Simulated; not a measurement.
# Si4Ta4Rh4, a composed functional: a self-consistent calculation at fixed positions

Program: an electronic-structure code (development build), plane waves with its own PAW datasets. The cell is strained, with displaced atoms. It was generated, and needn't be a real material.

## Input

Lengths are in Å, energies in eV and positions fractional. Keys for the starting density, mixing and convergence are left out.

```yaml
crystal:
  lattice:
    - [6.376831, -0.023405, -0.065212]
    - [-0.013776, 3.772788, 0.014754]
    - [-0.074759, 0.028736, 7.455278]
  atoms:
    - { symbol: Si, position: [0.776778, 0.249635, 0.634469] }
    - { symbol: Si, position: [0.71835, 0.74897, 0.132929] }
    - { symbol: Si, position: [0.275191, 0.250897, 0.86674] }
    - { symbol: Si, position: [0.221658, 0.747643, 0.365717] }
    - { symbol: Ta, position: [0.026617, 0.246093, 0.173445] }
    - { symbol: Ta, position: [0.47676, 0.744512, 0.670707] }
    - { symbol: Ta, position: [0.528885, 0.258699, 0.324449] }
    - { symbol: Ta, position: [0.9769, 0.754065, 0.8227] }
    - { symbol: Rh, position: [0.148356, 0.255693, 0.567355] }
    - { symbol: Rh, position: [0.350996, 0.757986, 0.06879] }
    - { symbol: Rh, position: [0.65217, 0.255928, 0.929682] }
    - { symbol: Rh, position: [0.853046, 0.756987, 0.428743] }
kpoints:
  mp_grid: { grid: [3, 5, 3], shift: [0.5, 0.0, 0.5] }
magnetization:
  spin_polarized: false
scf:
  occupations: { method: fermi_dirac, width: 0.0395 }
  lower_state_search: "off"
hamiltonian:
  pseudopotentials: { kind: paw }
  xc: { exchange: r2scan, correlation: pbe }
basis:
  ecutwfc: 500
```

## Result

- Free energy: -67993.7020 eV per cell, -5666.1418 eV per atom (its zero depends on the PAW datasets)
- Energy extrapolated to zero smearing: -67993.6972 eV per cell
- Valence electrons: 136
- k-points at the start of the run: 23
- Spin: not polarised

Electrons near each atom are the smooth valence density's integral over a sphere (radii in Å: Si 1.40, Ta 1.40, Rh 1.40). The spheres may overlap, only waves up to 11 Å⁻¹ are summed, and the values aren't ionic charges.

| Atom | Electrons |
|---|---|
| Si 1 | 4.08 |
| Si 2 | 4.11 |
| Si 3 | 4.06 |
| Si 4 | 4.08 |
| Ta 5 | 11.08 |
| Ta 6 | 11.07 |
| Ta 7 | 11.08 |
| Ta 8 | 11.09 |
| Rh 9 | 16.67 |
| Rh 10 | 16.68 |
| Rh 11 | 16.67 |
| Rh 12 | 16.67 |

Long-wave Fourier components of the smooth valence density, as the integral over the cell of the density times exp(-iG·r), in electrons:

| h k l | d, Å | Re | Im |
|---|---|---|---|
| 0 0 1 | 7.454 | -0.27 | -0.24 |
| 1 0 0 | 6.376 | 0.45 | 0.23 |
| 1 0 -1 | 4.894 | -13.7 | -0.04 |
| 1 0 1 | 4.798 | -13.8 | 0.11 |
| 0 1 0 | 3.773 | -0.10 | 0.00 |
| 0 0 2 | 3.727 | 12.6 | 0.04 |
| 0 1 1 | 3.377 | -1.52 | -0.87 |
| 0 1 -1 | 3.356 | 2.57 | 0.48 |
| 1 -1 0 | 3.257 | 0.61 | 0.07 |
| 1 0 -2 | 3.246 | 26.5 | -1.10 |
| 1 1 0 | 3.237 | 1.32 | -0.26 |
| 1 0 2 | 3.190 | -26.6 | -0.08 |
| 2 0 0 | 3.188 | 8.16 | -0.71 |
| 1 -1 -1 | 3.003 | -26.7 | -0.88 |

This state isn't known to be the ground state.
